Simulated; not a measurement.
# SnPdMn, a composed functional: a self-consistent calculation at fixed positions

Program: an electronic-structure code (development build), plane waves with its own PAW datasets. The cell is a known structure type with other elements put in, then strained and with its atoms displaced. It was generated, and needn't be a real material.

## Input

Lengths are in Å, energies in eV and positions fractional. Keys for the starting density, mixing and convergence are left out.

```yaml
crystal:
  lattice:
    - [0.006542, 3.123953, 3.157434]
    - [3.140204, 0.017716, 3.146259]
    - [3.145714, 3.118289, 0.012206]
  atoms:
    - { symbol: Sn, position: [0.990334, 0.002734, 0.015453] }
    - { symbol: Pd, position: [0.241029, 0.271017, 0.266173] }
    - { symbol: Mn, position: [0.429633, 0.544547, 0.556369] }
kpoints:
  mp_grid: { grid: [5, 5, 5], shift: [0.0, 0.5, 0.0] }
magnetization:
  spin_polarized: false
scf:
  occupations: { method: cold, width: 0.1698 }
  lower_state_search: "off"
hamiltonian:
  pseudopotentials: { kind: paw }
  xc:
    exchange: { pbe: { weight: 1.0, kappa: 0.887, mu: 0.2406 } }
    correlation: { pbe: { weight: 1.0, beta: 0.0831 } }
basis:
  ecutwfc: 420
```

## Result

- Free energy: -16925.3726 eV per cell, -5641.7909 eV per atom (its zero depends on the PAW datasets)
- Energy extrapolated to zero smearing: -16925.3588 eV per cell
- Valence electrons: 47
- k-points at the start of the run: 63
- Spin: not polarised

Electrons near each atom are the smooth valence density's integral over a sphere (radii in Å: Sn 1.40, Pd 1.40, Mn 1.40). The spheres may overlap, only waves up to 11 Å⁻¹ are summed, and the values aren't ionic charges.

| Atom | Electrons |
|---|---|
| Sn 1 | 12.27 |
| Pd 2 | 17.43 |
| Mn 3 | 14.15 |

Long-wave Fourier components of the smooth valence density, as its integral over the cell times exp(-iG·r), in electrons:

| h k l | d, Å | Re | Im |
|---|---|---|---|
| 1 1 1 | 3.631 | 0.45 | 14.7 |
| 1 0 0 | 3.621 | -0.26 | -17.5 |
| 0 0 1 | 3.612 | -2.75 | -10.0 |
| 0 1 0 | 3.604 | -3.38 | -10.0 |
| 1 1 0 | 3.146 | 6.92 | 3.02 |
| 0 1 1 | 3.140 | 5.20 | -4.51 |
| 1 0 1 | 3.112 | 6.95 | 1.18 |
| 1 2 1 | 2.223 | 21.4 | -6.79 |
| 1 0 -1 | 2.222 | 20.1 | 8.21 |
| 2 1 1 | 2.221 | 22.5 | 1.08 |
| 1 1 2 | 2.215 | 21.1 | -7.53 |
| 1 -1 0 | 2.206 | 20.3 | 7.49 |
| 0 1 -1 | 2.204 | 22.5 | 0.82 |
| 2 2 1 | 1.899 | -3.97 | -6.32 |

This state isn't known to be the ground state.
